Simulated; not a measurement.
# CuSb2Ca2Br2, PBE +U: a self-consistent calculation at fixed positions

Program: an electronic-structure code (development build), plane waves with its own PAW datasets. The cell is a known structure type with other elements put in, at an estimated volume. It was generated, and needn't be a real material.

## Input

Lengths are in Å, energies in eV and positions fractional. Keys for the starting density, mixing and convergence are left out.

```yaml
crystal:
  lattice:
    - [0.0, 4.282797, 0.0]
    - [4.282797, 0.0, 0.0]
    - [2.141399, 2.141399, -8.294735]
  atoms:
    - { symbol: Cu, position: [0.0, 0.0, 0.0] }
    - { symbol: Sb, position: [0.5, 0.0, 0.0] }
    - { symbol: Sb, position: [0.0, 0.5, 0.0] }
    - { symbol: Ca, position: [0.3957, 0.3957, 0.2086] }
    - { symbol: Ca, position: [0.6043, 0.6043, 0.7914] }
    - { symbol: Br, position: [0.1826, 0.1826, 0.6348] }
    - { symbol: Br, position: [0.8174, 0.8174, 0.3652] }
kpoints:
  mp_grid: { grid: [4, 4, 2], shift: [0.0, 0.0, 0.5] }
magnetization:
  spin_polarized: false
scf:
  occupations: { method: methfessel_paxton, width: 0.0149 }
  lower_state_search: "off"
hamiltonian:
  pseudopotentials: { kind: paw }
  xc: pbe
  hubbard: { projectors: atomic, sites: [{ species: Cu, l: d, u_eff: 1.12 }] }
basis:
  ecutwfc: 420
```

## Result

- Free energy: -28792.0314 eV per cell, -4113.1473 eV per atom (its zero depends on the PAW datasets)
- Energy extrapolated to zero smearing: -28792.0312 eV per cell
- Valence electrons: 83
- k-points at the start of the run: 10
- Spin: not polarised

Electrons near each atom are the smooth valence density's integral over a sphere (radii in Å: Cu 1.40, Sb 1.40, Ca 1.40, Br 1.40). The spheres may overlap, only waves up to 11 Å⁻¹ are summed, and the values aren't ionic charges.

| Atom | Electrons |
|---|---|
| Cu 1 | 20.09 |
| Sb 2 | 14.03 |
| Sb 3 | 14.03 |
| Ca 4 | 8.74 |
| Ca 5 | 8.74 |
| Br 6 | 6.07 |
| Br 7 | 6.07 |

Eigenvalues of the Hubbard occupation matrices (for one spin):

- Cu 1 3d: 0.97 0.99 1.00 1.00 1.00

Long-wave Fourier components of the smooth valence density, as its integral over the cell times exp(-iG·r), in electrons:

| h k l | d, Å | Re | Im |
|---|---|---|---|
| 0 0 1 | 8.295 | 42.1 | 0.00 |
| 0 0 2 | 4.147 | 25.2 | 0.00 |
| 0 1 0 | 4.147 | 8.80 | 0.00 |
| 1 0 0 | 4.147 | 8.80 | 0.00 |
| 0 1 1 | 4.147 | 8.80 | 0.00 |
| 1 0 1 | 4.147 | 8.80 | 0.00 |
| 0 1 2 | 3.386 | 13.1 | 0.00 |
| 1 0 2 | 3.386 | 13.1 | 0.00 |
| 0 1 -1 | 3.386 | 13.1 | 0.00 |
| 1 0 -1 | 3.386 | 13.1 | 0.00 |
| 1 1 1 | 3.028 | 13.7 | 0.00 |
| 1 -1 0 | 3.028 | 13.7 | 0.00 |
| 1 1 0 | 2.845 | -3.51 | 0.00 |
| 1 1 2 | 2.845 | -3.51 | 0.00 |

This state isn't known to be the ground state.
